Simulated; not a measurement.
# F6TiAg, PBE with spin-orbit coupling: a self-consistent calculation at fixed positions

Program: an electronic-structure code (development build), plane waves with its own PAW datasets. The cell matches entry 1509334 of the Crystallography Open Database, at 1.027 times its volume per atom.

## Input

Lengths are in Å, energies in eV and positions fractional. Keys for the starting density, mixing and convergence are left out.

```yaml
crystal:
  lattice:
    - [5.20531107, 0.0, 0.0]
    - [-2.4818439, 4.57669915, 0.0]
    - [-0.1268845, -3.02334757, 4.85973289]
  atoms:
    - { symbol: F, position: [0.5802, 0.4397, 0.7236] }
    - { symbol: F, position: [0.4198, 0.5603, 0.2764] }
    - { symbol: Ti, position: [0.5, 0.0, 0.5], spin: 1, spin_axis: [-0.02216, -0.52811, 0.84889] }
    - { symbol: F, position: [0.2685, 0.8775, 0.7277] }
    - { symbol: F, position: [0.7315, 0.1225, 0.2723] }
    - { symbol: F, position: [0.8632, 0.1258, 0.7329] }
    - { symbol: F, position: [0.1368, 0.8742, 0.2671] }
    - { symbol: Ag, position: [0.0, 0.0, 0.0] }
kpoints:
  mp_grid: { grid: [4, 5, 4], shift: [0.0, 0.0, 0.5] }
magnetization:
  noncollinear: true
  spin_orbit: true
scf:
  occupations: { method: fermi_dirac }
hamiltonian:
  pseudopotentials: { kind: paw_fr }
  xc: pbe
basis:
  ecutwfc: 420
```

## Result

- Free energy: -14946.3375 eV per cell, -1868.2922 eV per atom (its zero depends on the PAW datasets)
- Energy extrapolated to zero smearing: -14946.2942 eV per cell
- Valence electrons: 73
- k-points at the start of the run: 40
- Spin: spinor wavefunctions
- Total spin moment of the cell: about (0.5, -0.6, 0.5) μB

Electrons near each atom are the smooth valence density's integral over a sphere (radii in Å: F 0.96, Ti 1.40, Ag 1.40). The spheres may overlap, only waves up to 11 Å⁻¹ are summed, and the values aren't ionic charges. The spin moments are the program's own, under a smooth weight round each atom that overlaps its neighbours', so an atom can show some of a neighbour's spin and they needn't add up to the total.

| Atom | Electrons | Spin moment (x, y, z), μB |
|---|---|---|
| F 1 | 6.70 | 0.02, -0.02, 0.02 |
| F 2 | 6.70 | 0.02, -0.02, 0.02 |
| Ti 3 | 12.11 | 0.01, -0.01, 0.01 |
| F 4 | 6.69 | 0.04, -0.05, 0.04 |
| F 5 | 6.69 | 0.04, -0.05, 0.04 |
| F 6 | 6.69 | 0.06, -0.06, 0.06 |
| F 7 | 6.69 | 0.06, -0.06, 0.06 |
| Ag 8 | 17.78 | 0.30, -0.34, 0.29 |

Long-wave Fourier components of the smooth valence density, as the integral over the cell of the density times exp(-iG·r), in electrons:

| h k l | d, Å | Re | Im |
|---|---|---|---|
| 0 0 1 | 4.860 | 1.19 | 0.00 |
| 0 1 -1 | 4.359 | 1.26 | 0.00 |
| 1 0 0 | 4.359 | 2.05 | 0.00 |
| 1 -1 0 | 4.290 | 3.60 | 0.00 |
| 0 1 0 | 3.886 | 28.7 | 0.00 |
| 1 0 -1 | 3.885 | 26.8 | 0.00 |
| 1 -1 1 | 3.794 | 27.4 | 0.00 |
| 0 1 -2 | 2.843 | 14.4 | 0.00 |
| 1 0 1 | 2.843 | 17.2 | 0.00 |
| 1 -1 -1 | 2.841 | 14.7 | 0.00 |
| 1 1 -1 | 2.663 | 5.73 | 0.00 |
| 1 -2 1 | 2.602 | 3.60 | 0.00 |
| 2 -1 0 | 2.602 | 2.29 | 0.00 |
| 0 1 1 | 2.466 | 8.16 | 0.00 |

This state isn't known to be the ground state.
